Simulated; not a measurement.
# SnNi2Cu, a composed functional: a self-consistent calculation at fixed positions

Program: an electronic-structure code (development build), plane waves with its own PAW datasets. The cell is strained, with displaced atoms. It was generated, and needn't be a real material.

## Input

Lengths are in Å, energies in eV and positions fractional. Keys for the starting density, mixing and convergence are left out.

```yaml
crystal:
  lattice:
    - [0.026301, 3.045246, 3.040745]
    - [3.012924, 0.01419, 3.052856]
    - [3.011918, 3.056351, 0.015195]
  atoms:
    - { symbol: Sn, position: [0.497483, 0.522588, 0.524198] }
    - { symbol: Ni, position: [0.277752, 0.258303, 0.232055], spin: 2.0 }
    - { symbol: Ni, position: [0.781857, 0.762463, 0.688758], spin: 2.0 }
    - { symbol: Cu, position: [0.029764, 0.000773, 0.993931], spin: 1.0 }
kpoints:
  mp_grid: { grid: [5, 5, 5], shift: [0, 0, 0] }
magnetization:
  spin_polarized: true
scf:
  occupations: { method: fermi_dirac }
hamiltonian:
  pseudopotentials: { kind: paw }
  xc:
    exchange: pbe
    correlation: pbe
    exx: { coeff: 0.425, omega: 0.168 }
basis:
  ecutwfc: 420
```

## Result

- Free energy: -24329.2530 eV per cell, -6082.3133 eV per atom (its zero depends on the PAW datasets)
- Energy extrapolated to zero smearing: -24329.2429 eV per cell
- Valence electrons: 69
- k-points at the start of the run: 63
- Spin: collinear
- Total spin moment of the cell: about 2.0 μB

Electrons near each atom are the smooth valence density's integral over a sphere (radii in Å: Sn 1.40, Ni 1.38, Cu 1.40). The spheres may overlap, only waves up to 11 Å⁻¹ are summed, and the values aren't ionic charges. The spin moments are the program's own, from other spheres that don't overlap.

| Atom | Electrons | Spin moment, μB |
|---|---|---|
| Sn 1 | 12.55 | 0.00 |
| Ni 2 | 17.68 | 0.99 |
| Ni 3 | 17.69 | 0.99 |
| Cu 4 | 18.71 | 0.01 |

Long-wave Fourier components of the smooth valence density, as the integral over the cell of the density times exp(-iG·r), in electrons:

| h k l | d, Å | Re | Im |
|---|---|---|---|
| 1 1 1 | 3.517 | 9.77 | 0.17 |
| 0 1 0 | 3.495 | 6.86 | 1.24 |
| 0 0 1 | 3.494 | 2.64 | 1.04 |
| 1 0 0 | 3.476 | 6.49 | -3.15 |
| 1 0 1 | 3.044 | -4.41 | -5.02 |
| 1 1 0 | 3.039 | -3.88 | 3.02 |
| 0 1 1 | 2.999 | -4.16 | -6.87 |
| 2 1 1 | 2.152 | 38.7 | -9.76 |
| 0 1 -1 | 2.150 | 38.7 | -7.29 |
| 1 1 2 | 2.145 | 38.1 | 1.49 |
| 1 2 1 | 2.144 | 39.2 | -5.74 |
| 1 -1 0 | 2.127 | 39.3 | -4.00 |
| 1 0 -1 | 2.125 | 37.0 | -11.0 |
| 2 1 2 | 1.839 | 1.47 | -1.74 |

This state isn't known to be the ground state.
